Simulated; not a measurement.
# VO2Cr, HSE06: a self-consistent calculation at fixed positions

Program: an electronic-structure code (development build), plane waves with its own PAW datasets. The cell is a known structure type with other elements put in, at an estimated volume. It was generated, and needn't be a real material.

## Input

Lengths are in Å, energies in eV and positions fractional. Keys for the starting density, mixing and convergence are left out.

```yaml
crystal:
  lattice:
    - [3.004775, 0.0, 0.0]
    - [-1.502387, 2.602212, 0.0]
    - [0.0, -1.734804, 5.760146]
  atoms:
    - { symbol: V, position: [0.0, 0.0, 0.0], spin: 2.0 }
    - { symbol: O, position: [0.10792, 0.21584, 0.32376] }
    - { symbol: O, position: [0.89208, 0.78416, 0.67624] }
    - { symbol: Cr, position: [0.5, 0.0, 0.5], spin: 3.0 }
kpoints:
  mp_grid: { grid: [4, 4, 2], shift: [0, 0, 0] }
magnetization:
  spin_polarized: true
scf:
  occupations: { method: fermi_dirac }
hamiltonian:
  pseudopotentials: { kind: paw }
  xc: hse06
basis:
  ecutwfc: 420
```

## Result

The hybrid ran on the mesh above. Its free energy and density were then corrected to a 7×7×3 mesh, by adding the change that a PBE run showed between the two meshes.

- Free energy: -7424.3907 eV per cell, -1856.0977 eV per atom (its zero depends on the PAW datasets)
- Valence electrons: 39
- Spin: collinear
- Total spin moment of the cell: about 6.2 μB

Electrons near each atom are the smooth valence density's integral over a sphere (radii in Å: V 1.40, O 0.95, Cr 1.40). The spheres may overlap, only waves up to 11 Å⁻¹ are summed, and the values aren't ionic charges. The spin moments are the program's own, from other spheres that don't overlap.

| Atom | Electrons | Spin moment, μB |
|---|---|---|
| V 1 | 12.65 | 1.68 |
| O 2 | 5.86 | 0.00 |
| O 3 | 5.86 | 0.00 |
| Cr 4 | 13.94 | 2.58 |

Long-wave Fourier components of the smooth valence density, as its integral over the cell times exp(-iG·r), in electrons:

| h k l | d, Å | Re | Im |
|---|---|---|---|
| 0 0 1 | 5.760 | -5.90 | 0.00 |
| 0 0 2 | 2.880 | 12.0 | 0.00 |
| 1 0 0 | 2.573 | 5.41 | 0.00 |
| 1 -1 0 | 2.573 | 5.29 | 0.00 |
| 0 1 -1 | 2.573 | 5.29 | 0.00 |
| 1 0 -1 | 2.492 | 17.1 | 0.00 |
| 1 -1 1 | 2.492 | 16.9 | 0.00 |
| 0 1 0 | 2.492 | 16.9 | 0.00 |
| 0 1 -2 | 2.229 | 7.51 | 0.00 |
| 1 0 1 | 2.229 | 7.56 | 0.00 |
| 1 -1 -1 | 2.229 | 7.52 | 0.00 |
| 0 1 1 | 2.079 | -7.13 | 0.00 |
| 1 0 -2 | 2.079 | -7.06 | 0.00 |
| 1 -1 2 | 2.079 | -7.13 | 0.00 |

This state isn't known to be the ground state. A hybrid can settle in a wrong state on a partly filled d or f shell, so these values are doubtful.
